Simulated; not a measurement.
# Tm2S4Na2Ag2H, PBE: a self-consistent calculation at fixed positions

Program: an electronic-structure code (development build), plane waves with its own PAW datasets. The cell is a stack of two films. It was generated, and needn't be a real material.

## Input

Lengths are in Å, energies in eV and positions fractional. Keys for the starting density, mixing and convergence are left out.

```yaml
crystal:
  lattice:
    - [3.694898, 0.000144, 0.010779]
    - [-1.847694, -6.269289, -0.007724]
    - [0.032971, 0.004183, 11.216921]
  atoms:
    - { symbol: Tm, position: [0.48837, 0.22233, 0.139384] }
    - { symbol: Tm, position: [0.935826, 0.136424, 0.496586] }
    - { symbol: S, position: [0.86606, 0.96922, 0.238825] }
    - { symbol: S, position: [0.322079, 0.870976, 0.592632] }
    - { symbol: S, position: [0.108823, 0.476178, 0.050811] }
    - { symbol: S, position: [0.560654, 0.387313, 0.40512] }
    - { symbol: Na, position: [0.217239, 0.674146, 0.31589] }
    - { symbol: Na, position: [0.650353, 0.581612, 0.687707] }
    - { symbol: Ag, position: [0.106639, 0.649339, 0.938563] }
    - { symbol: Ag, position: [0.740744, 0.913802, 0.787276] }
    - { symbol: H, position: [0.411352, 0.273424, 0.86964] }
kpoints:
  mp_grid: { grid: [5, 3, 2], shift: [0.5, 0.5, 0.0] }
magnetization:
  spin_polarized: false
scf:
  occupations: { method: fermi_dirac }
  lower_state_search: "off"
hamiltonian:
  pseudopotentials: { kind: paw }
  xc: pbe
basis:
  ecutwfc: 420
```

## Result

- Free energy: -47602.5070 eV per cell, -4327.5006 eV per atom (its zero depends on the PAW datasets)
- Energy extrapolated to zero smearing: -47602.0834 eV per cell
- Valence electrons: 127
- k-points at the start of the run: 16
- Spin: not polarised

Electrons near each atom are the smooth valence density's integral over a sphere (radii in Å: Tm 1.40, S 1.32, Na 1.40, Ag 1.40, H 0.66). The spheres may overlap, only waves up to 11 Å⁻¹ are summed, and the values aren't ionic charges.

| Atom | Electrons |
|---|---|
| Tm 1 | 20.87 |
| Tm 2 | 20.88 |
| S 3 | 5.35 |
| S 4 | 5.33 |
| S 5 | 7.26 |
| S 6 | 5.38 |
| Na 7 | 8.32 |
| Na 8 | 8.39 |
| Ag 9 | 18.88 |
| Ag 10 | 17.90 |
| H 11 | 0.50 |

Long-wave Fourier components of the smooth valence density, as its integral over the cell times exp(-iG·r), in electrons:

| h k l | d, Å | Re | Im |
|---|---|---|---|
| 0 0 1 | 11.217 | 3.50 | 0.46 |
| 0 1 0 | 6.269 | 10.3 | -2.25 |
| 0 0 2 | 5.608 | 5.13 | -1.87 |
| 0 1 -1 | 5.474 | 11.7 | 6.13 |
| 0 1 1 | 5.471 | -44.7 | 15.7 |
| 0 1 -2 | 4.181 | 18.5 | -12.2 |
| 0 1 2 | 4.178 | -32.5 | -21.7 |
| 0 0 3 | 3.739 | -21.1 | -6.97 |
| 1 -1 0 | 3.544 | -4.44 | 6.85 |
| 1 0 0 | 3.544 | 5.57 | 7.84 |
| 1 -1 1 | 3.385 | -33.1 | -11.1 |
| 1 0 1 | 3.385 | -27.7 | -3.96 |
| 1 0 -1 | 3.374 | 8.35 | -20.0 |
| 1 -1 -1 | 3.374 | -0.38 | -31.9 |

This state isn't known to be the ground state.
